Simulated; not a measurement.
# Cu2O4H4, a composed functional +U: a self-consistent calculation at fixed positions

Program: an electronic-structure code (development build), plane waves with its own PAW datasets. The cell is a slab in vacuum. It was generated, and needn't be a real material.

## Input

Lengths are in Å, energies in eV and positions fractional. Keys for the starting density, mixing and convergence are left out.

```yaml
crystal:
  lattice:
    - [2.898616, 0.0, 0.0]
    - [-1.564322, 5.305122, 0.0]
    - [0.0, 0.0, 20.64396661]
  atoms:
    - { symbol: Cu, position: [0.836752, 0.649753, 0.45029871], spin: 1.0 }
    - { symbol: Cu, position: [0.185276, 0.39935, 0.57569828], spin: 1.0 }
    - { symbol: O, position: [0.454615, 0.901693, 0.45153605] }
    - { symbol: O, position: [0.541289, 0.131903, 0.57266776] }
    - { symbol: O, position: [0.180881, 0.414785, 0.46273146] }
    - { symbol: O, position: [0.754257, 0.602846, 0.58602108] }
    - { symbol: H, position: [0.475932, 0.990967, 0.41174258] }
    - { symbol: H, position: [0.527207, 0.033525, 0.5340766] }
    - { symbol: H, position: [0.094841, 0.206707, 0.46920063] }
    - { symbol: H, position: [0.861648, 0.822345, 0.58825742] }
kpoints:
  mp_grid: { grid: [6, 4, 1], shift: [0.0, 0.5, 0.0] }
magnetization:
  spin_polarized: true
scf:
  occupations: { method: gaussian, width: 0.0443 }
hamiltonian:
  pseudopotentials: { kind: paw }
  xc:
    exchange: { pbe: { weight: 1.0, kappa: 0.577, mu: 0.1326 } }
    correlation: lyp
  hubbard:
    projectors: all-electron-ortho-atomic
    sites: [{ species: Cu, l: d, u_eff: 2.84 }]
efield:
  axis: 3
  dipole_correction: true
basis:
  ecutwfc: 420
```

## Result

- Free energy: -15471.8475 eV per cell, -1547.1848 eV per atom (its zero depends on the PAW datasets)
- Energy extrapolated to zero smearing: -15471.8472 eV per cell
- Valence electrons: 66
- k-points at the start of the run: 12
- Spin: collinear
- Total spin moment of the cell: about 1.7 μB

Electrons near each atom are the smooth valence density's integral over a sphere (radii in Å: Cu 1.40, O 0.95, H 0.66). The spheres may overlap, only waves up to 11 Å⁻¹ are summed, and the values aren't ionic charges. The spin moments are the program's own, from other spheres that don't overlap.

| Atom | Electrons | Spin moment, μB |
|---|---|---|
| Cu 1 | 19.05 | 0.54 |
| Cu 2 | 19.37 | 0.56 |
| O 3 | 5.85 | 0.05 |
| O 4 | 5.80 | 0.05 |
| O 5 | 5.73 | 0.09 |
| O 6 | 5.76 | 0.06 |
| H 7 | 1.09 | 0.00 |
| H 8 | 1.08 | 0.00 |
| H 9 | 0.74 | 0.01 |
| H 10 | 0.65 | 0.01 |

Long-wave Fourier components of the smooth valence density, as its integral over the cell times exp(-iG·r), in electrons:

| h k l | d, Å | Re | Im |
|---|---|---|---|
| 0 0 1 | 20.644 | -60.3 | 5.44 |
| 0 0 2 | 10.322 | 44.6 | -8.13 |
| 0 0 3 | 6.881 | -23.1 | 6.37 |
| 0 1 0 | 5.305 | -22.8 | 3.18 |
| 0 0 4 | 5.161 | 0.67 | -0.16 |
| 0 1 1 | 5.138 | 29.5 | -7.48 |
| 0 1 -1 | 5.138 | 12.0 | 0.72 |
| 0 1 2 | 4.718 | -30.9 | 10.5 |
| 0 1 -2 | 4.718 | 1.12 | -2.66 |
| 0 1 3 | 4.202 | 27.4 | -11.0 |
| 0 1 -3 | 4.202 | -13.7 | 1.89 |
| 0 0 5 | 4.129 | 17.9 | -8.89 |
| 0 1 4 | 3.699 | -20.4 | 8.37 |
| 0 1 -4 | 3.699 | 23.2 | 1.36 |

This state isn't known to be the ground state.
